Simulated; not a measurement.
# Ca4I2P2, PBE: a self-consistent calculation at fixed positions

Program: an electronic-structure code (development build), plane waves with its own PAW datasets. The cell is strained, with displaced atoms. It was generated, and needn't be a real material.

## Input

Lengths are in Å, energies in eV and positions fractional. Keys for the starting density, mixing and convergence are left out.

```yaml
crystal:
  lattice:
    - [6.603213, 3.764355, 0.115458]
    - [-2.251106, 3.851019, -0.005214]
    - [-2.122542, 1.347567, 7.478124]
  atoms:
    - { symbol: Ca, position: [0.125081, 0.559557, 0.682491] }
    - { symbol: Ca, position: [0.579565, 0.217654, 0.706795] }
    - { symbol: Ca, position: [0.393874, 0.814493, 0.285095] }
    - { symbol: Ca, position: [0.858606, 0.347036, 0.27602] }
    - { symbol: I, position: [0.014025, 0.966895, 0.005393] }
    - { symbol: I, position: [0.487409, 0.498036, 0.973451] }
    - { symbol: P, position: [0.253752, 0.271576, 0.474134] }
    - { symbol: P, position: [0.700495, 0.716988, 0.55872] }
kpoints:
  mp_grid: { grid: [3, 4, 3], shift: [0.0, 0.0, 0.5] }
magnetization:
  spin_polarized: false
scf:
  occupations: { method: fermi_dirac }
  lower_state_search: "off"
hamiltonian:
  pseudopotentials: { kind: paw }
  xc: pbe
basis:
  ecutwfc: 420
```

## Result

- Free energy: -23813.8448 eV per cell, -2976.7306 eV per atom (its zero depends on the PAW datasets)
- Energy extrapolated to zero smearing: -23813.8443 eV per cell
- Valence electrons: 84
- k-points at the start of the run: 19
- Spin: not polarised

Electrons near each atom are the smooth valence density's integral over a sphere (radii in Å: Ca 1.40, I 1.40, P 1.39). The spheres may overlap, only waves up to 11 Å⁻¹ are summed, and the values aren't ionic charges.

| Atom | Electrons |
|---|---|
| Ca 1 | 8.40 |
| Ca 2 | 8.63 |
| Ca 3 | 8.42 |
| Ca 4 | 8.28 |
| I 5 | 15.13 |
| I 6 | 15.18 |
| P 7 | 4.46 |
| P 8 | 4.43 |

Long-wave Fourier components of the smooth valence density, as the integral over the cell of the density times exp(-iG·r), in electrons:

| h k l | d, Å | Re | Im |
|---|---|---|---|
| 1 0 0 | 7.529 | -4.36 | -3.44 |
| 0 0 1 | 7.497 | 12.5 | 2.22 |
| 1 0 -1 | 5.720 | 0.87 | 3.16 |
| 1 0 1 | 4.982 | 2.26 | -4.24 |
| 0 1 0 | 4.278 | -7.85 | -1.23 |
| 0 1 1 | 4.273 | 6.88 | -3.06 |
| 1 -1 -1 | 3.798 | 18.2 | -8.54 |
| 1 1 0 | 3.766 | 21.5 | 1.31 |
| 2 0 0 | 3.765 | 22.4 | -1.07 |
| 0 0 2 | 3.749 | 5.91 | -1.31 |
| 1 -1 0 | 3.675 | 6.27 | -0.90 |
| 1 1 1 | 3.639 | 4.79 | -1.19 |
| 2 0 -1 | 3.566 | 2.90 | -1.54 |
| 1 0 -2 | 3.556 | 1.63 | 2.16 |

This state isn't known to be the ground state.
